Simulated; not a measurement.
# Te4TiZr, r2SCAN: a self-consistent calculation at fixed positions

Program: an electronic-structure code (development build), plane waves with its own PAW datasets. The cell is a known structure type with other elements put in, then strained and with its atoms displaced. It was generated, and needn't be a real material.

## Input

Lengths are in Å, energies in eV and positions fractional. Keys for the starting density, mixing and convergence are left out.

```yaml
crystal:
  lattice:
    - [6.611552, -0.072804, -0.116006]
    - [-0.04379, 3.93536, 0.179015]
    - [-0.117908, 0.302505, 6.691714]
  atoms:
    - { symbol: Te, position: [0.253731, 0.012137, 0.334944] }
    - { symbol: Te, position: [0.746758, 0.996601, 0.682111] }
    - { symbol: Ti, position: [0.995703, 0.988929, 0.034761] }
    - { symbol: Te, position: [0.24672, 0.494426, 0.840546] }
    - { symbol: Te, position: [0.731131, 0.51707, 0.145075] }
    - { symbol: Zr, position: [0.00236, 0.496975, 0.523137] }
kpoints:
  mp_grid: { grid: [3, 5, 3], shift: [0.0, 0.0, 0.0] }
magnetization:
  spin_polarized: false
scf:
  occupations: { method: fermi_dirac, width: 0.1192 }
  lower_state_search: "off"
hamiltonian:
  pseudopotentials: { kind: paw }
  xc: r2scan
basis:
  ecutwfc: 500
```

## Result

- Free energy: -34683.6831 eV per cell, -5780.6138 eV per atom (its zero depends on the PAW datasets)
- Energy extrapolated to zero smearing: -34683.6394 eV per cell
- Valence electrons: 88
- k-points at the start of the run: 23
- Spin: not polarised

Electrons near each atom are the smooth valence density's integral over a sphere (radii in Å: Te 1.40, Ti 1.40, Zr 1.40). The spheres may overlap, only waves up to 11 Å⁻¹ are summed, and the values aren't ionic charges.

| Atom | Electrons |
|---|---|
| Te 1 | 14.25 |
| Te 2 | 14.23 |
| Ti 3 | 10.81 |
| Te 4 | 14.24 |
| Te 5 | 14.18 |
| Zr 6 | 10.04 |

Long-wave Fourier components of the smooth valence density, as its integral over the cell times exp(-iG·r), in electrons:

| h k l | d, Å | Re | Im |
|---|---|---|---|
| 0 0 1 | 6.668 | 3.57 | 0.62 |
| 1 0 0 | 6.607 | 18.5 | 0.04 |
| 1 0 -1 | 4.775 | 1.91 | 1.82 |
| 1 0 1 | 4.616 | -1.50 | 3.02 |
| 0 1 0 | 3.923 | 1.07 | 0.66 |
| 0 1 1 | 3.522 | -6.87 | -1.34 |
| 1 -1 0 | 3.403 | 4.26 | 0.18 |
| 1 1 0 | 3.344 | -0.68 | 0.78 |
| 0 0 2 | 3.334 | -5.24 | -4.62 |
| 2 0 0 | 3.304 | -26.2 | -2.52 |
| 0 1 -1 | 3.256 | -7.46 | 4.09 |
| 1 -1 -1 | 3.155 | 48.0 | 4.45 |
| 1 1 1 | 3.063 | -19.0 | -1.65 |
| 1 0 -2 | 3.018 | -20.6 | 3.67 |

This state isn't known to be the ground state.
